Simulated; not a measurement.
# Co2ScSn, a composed functional: a self-consistent calculation at fixed positions

Program: an electronic-structure code (development build), plane waves with its own PAW datasets. The cell matches entry 1524743 of the Crystallography Open Database, at 0.980 times its volume per atom.

## Input

Lengths are in Å, energies in eV and positions fractional. Keys for the starting density, mixing and convergence are left out.

```yaml
crystal:
  lattice:
    - [0.0, 3.073342, 3.073342]
    - [3.073342, 0.0, 3.073342]
    - [3.073342, 3.073342, 0.0]
  atoms:
    - { symbol: Co, position: [0.25, 0.25, 0.25], spin: 3.0 }
    - { symbol: Co, position: [0.75, 0.75, 0.75], spin: 3.0 }
    - { symbol: Sc, position: [0.5, 0.5, 0.5] }
    - { symbol: Sn, position: [0.0, 0.0, 0.0] }
kpoints:
  mp_grid: { grid: [5, 5, 5], shift: [0, 0, 0] }
magnetization:
  spin_polarized: true
scf:
  occupations: { method: gaussian, width: 0.262 }
hamiltonian:
  pseudopotentials: { kind: paw }
  xc: { exchange: pbe, correlation: pbe, exx: { coeff: 0.226 } }
basis:
  ecutwfc: 420
```

## Result

- Free energy: -18413.8905 eV per cell, -4603.4726 eV per atom (its zero depends on the PAW datasets)
- Energy extrapolated to zero smearing: -18413.8809 eV per cell
- Valence electrons: 59
- k-points at the start of the run: 10
- Spin: collinear
- Total spin moment of the cell: about 2.2 μB

Electrons near each atom are the smooth valence density's integral over a sphere (radii in Å: Co 1.39, Sc 1.40, Sn 1.40). The spheres may overlap, only waves up to 11 Å⁻¹ are summed, and the values aren't ionic charges. The spin moments are the program's own, from other spheres that don't overlap.

| Atom | Electrons | Spin moment, μB |
|---|---|---|
| Co 1 | 16.72 | 1.46 |
| Co 2 | 16.72 | 1.46 |
| Sc 3 | 9.92 | -0.32 |
| Sn 4 | 12.68 | -0.01 |

Long-wave Fourier components of the smooth valence density, as its integral over the cell times exp(-iG·r), in electrons:

| h k l | d, Å | Re | Im |
|---|---|---|---|
| 0 0 1 | 3.549 | 2.10 | 0.00 |
| 0 1 0 | 3.549 | 2.10 | 0.00 |
| 1 0 0 | 3.549 | 2.10 | 0.00 |
| 1 1 1 | 3.549 | 2.10 | 0.00 |
| 0 1 1 | 3.073 | -10.7 | 0.00 |
| 1 0 1 | 3.073 | -10.8 | 0.00 |
| 1 1 0 | 3.073 | -10.8 | 0.00 |
| 1 2 1 | 2.173 | 30.8 | 0.00 |
| 2 1 1 | 2.173 | 30.9 | 0.00 |
| 0 1 -1 | 2.173 | 30.9 | 0.00 |
| 1 0 -1 | 2.173 | 30.8 | 0.00 |
| 1 1 2 | 2.173 | 30.8 | 0.00 |
| 1 -1 0 | 2.173 | 30.8 | 0.00 |
| 0 1 2 | 1.853 | 1.07 | 0.00 |

This state isn't known to be the ground state.
